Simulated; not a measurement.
# Sb4Re2, PBE: a self-consistent calculation at fixed positions

Program: an electronic-structure code (development build), plane waves with its own PAW datasets. The cell is a known structure type with other elements put in, then strained and with its atoms displaced. It was generated, and needn't be a real material.

## Input

Lengths are in Å, energies in eV and positions fractional. Keys for the starting density, mixing and convergence are left out.

```yaml
crystal:
  lattice:
    - [4.04488, -0.027868, 0.025416]
    - [-0.027868, 4.00629, -0.01529]
    - [0.052056, -0.031316, 8.225537]
  atoms:
    - { symbol: Sb, position: [0.984047, 0.511468, 0.330305] }
    - { symbol: Sb, position: [0.502482, 0.996638, 0.694272] }
    - { symbol: Sb, position: [0.970238, 0.997643, 0.00453] }
    - { symbol: Sb, position: [0.498632, 0.543002, 0.990138] }
    - { symbol: Re, position: [0.006119, 0.483423, 0.726498] }
    - { symbol: Re, position: [0.491819, 0.022354, 0.249339] }
kpoints:
  mp_grid: { grid: [5, 5, 3], shift: [0.0, 0.0, 0.0] }
magnetization:
  spin_polarized: false
scf:
  occupations: { method: fermi_dirac, width: 0.128 }
  lower_state_search: "off"
hamiltonian:
  pseudopotentials: { kind: paw }
  xc: pbe
basis:
  ecutwfc: 420
```

## Result

- Free energy: -47667.2332 eV per cell, -7944.5389 eV per atom (its zero depends on the PAW datasets)
- Energy extrapolated to zero smearing: -47667.0135 eV per cell
- Valence electrons: 90
- k-points at the start of the run: 38
- Spin: not polarised

Electrons near each atom are the smooth valence density's integral over a sphere (radii in Å: Sb 1.40, Re 1.40). The spheres may overlap, only waves up to 11 Å⁻¹ are summed, and the values aren't ionic charges.

| Atom | Electrons |
|---|---|
| Sb 1 | 13.06 |
| Sb 2 | 13.15 |
| Sb 3 | 13.36 |
| Sb 4 | 13.35 |
| Re 5 | 13.44 |
| Re 6 | 13.48 |

Long-wave Fourier components of the smooth valence density, as its integral over the cell times exp(-iG·r), in electrons:

| h k l | d, Å | Re | Im |
|---|---|---|---|
| 0 0 1 | 8.225 | 14.1 | 1.19 |
| 0 0 2 | 4.112 | -13.4 | -0.29 |
| 1 0 0 | 4.044 | -0.26 | 2.23 |
| 0 1 0 | 4.006 | 0.40 | 1.44 |
| 1 0 1 | 3.647 | -2.39 | 1.50 |
| 0 1 -1 | 3.612 | 3.37 | 4.39 |
| 1 0 -1 | 3.611 | -3.75 | 1.14 |
| 0 1 1 | 3.591 | 3.20 | 0.76 |
| 1 0 2 | 2.902 | 1.61 | 10.8 |
| 0 1 -2 | 2.880 | -0.99 | 16.0 |
| 1 -1 0 | 2.866 | -15.5 | 2.31 |
| 1 0 -2 | 2.866 | 2.86 | -7.44 |
| 0 1 2 | 2.859 | -2.85 | -8.30 |
| 1 1 0 | 2.827 | -15.6 | -0.59 |

This state isn't known to be the ground state.
